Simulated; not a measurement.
# Si4V4Co4, PBE: a self-consistent calculation at fixed positions

Program: an electronic-structure code (development build), plane waves with its own PAW datasets. The cell is a crystal's, with a point defect. It was generated, and needn't be a real material.

## Input

Lengths are in Å, energies in eV and positions fractional. Keys for the starting density, mixing and convergence are left out.

```yaml
crystal:
  lattice:
    - [5.828385, 0.023877, 0.072004]
    - [0.014423, 3.668686, -0.018923]
    - [0.082918, -0.036074, 6.919829]
  atoms:
    - { symbol: Si, position: [0.024359, 0.270824, 0.825242] }
    - { symbol: V, position: [0.439069, 0.749508, 0.315004] }
    - { symbol: V, position: [0.510594, 0.280731, 0.706635] }
    - { symbol: V, position: [0.975631, 0.769953, 0.177969] }
    - { symbol: Co, position: [0.153727, 0.29799, 0.446181] }
    - { symbol: Co, position: [0.365852, 0.71336, 0.945194] }
    - { symbol: Co, position: [0.652045, 0.237528, 0.061584] }
    - { symbol: Co, position: [0.863058, 0.766084, 0.577299] }
    - { symbol: Si, position: [0.269555, 0.238474, 0.132832] }
    - { symbol: Si, position: [0.225884, 0.726634, 0.602906] }
    - { symbol: V, position: [0.758823, 0.267685, 0.396533] }
    - { symbol: Si, position: [0.715651, 0.757859, 0.892152] }
kpoints:
  mp_grid: { grid: [3, 5, 3], shift: [0.0, 0.0, 0.0] }
magnetization:
  spin_polarized: false
scf:
  occupations: { method: fermi_dirac }
  lower_state_search: "off"
hamiltonian:
  pseudopotentials: { kind: paw }
  xc: pbe
basis:
  ecutwfc: 420
```

## Result

- Free energy: -34698.5593 eV per cell, -2891.5466 eV per atom (its zero depends on the PAW datasets)
- Energy extrapolated to zero smearing: -34698.3454 eV per cell
- Valence electrons: 136
- k-points at the start of the run: 23
- Spin: not polarised

Electrons near each atom are the smooth valence density's integral over a sphere (radii in Å: Si 1.40, V 1.40, Co 1.39). The spheres may overlap, only waves up to 11 Å⁻¹ are summed, and the values aren't ionic charges.

| Atom | Electrons |
|---|---|
| Si 1 | 3.35 |
| V 2 | 12.50 |
| V 3 | 12.37 |
| V 4 | 12.29 |
| Co 5 | 17.55 |
| Co 6 | 17.45 |
| Co 7 | 17.40 |
| Co 8 | 17.32 |
| Si 9 | 4.17 |
| Si 10 | 4.60 |
| V 11 | 12.61 |
| Si 12 | 4.45 |

Long-wave Fourier components of the smooth valence density, as the integral over the cell of the density times exp(-iG·r), in electrons:

| h k l | d, Å | Re | Im |
|---|---|---|---|
| 0 0 1 | 6.918 | -7.98 | -11.4 |
| 1 0 0 | 5.827 | -8.16 | 6.35 |
| 1 0 1 | 4.511 | -21.6 | -9.11 |
| 1 0 -1 | 4.404 | -23.7 | 5.12 |
| 0 1 0 | 3.668 | -6.83 | 0.56 |
| 0 0 2 | 3.459 | 20.7 | -0.32 |
| 0 1 -1 | 3.255 | 4.72 | 10.2 |
| 0 1 1 | 3.227 | 0.54 | 6.47 |
| 1 1 0 | 3.116 | 12.2 | 14.3 |
| 1 -1 0 | 3.093 | -7.05 | -1.23 |
| 1 0 2 | 3.007 | 25.5 | -8.78 |
| 1 0 -2 | 2.943 | -14.8 | 9.88 |
| 2 0 0 | 2.913 | -0.21 | 8.49 |
| 1 -1 1 | 2.847 | -15.2 | 7.08 |

This state isn't known to be the ground state. Spin polarisation was switched off, and a magnetic state may lie much lower.
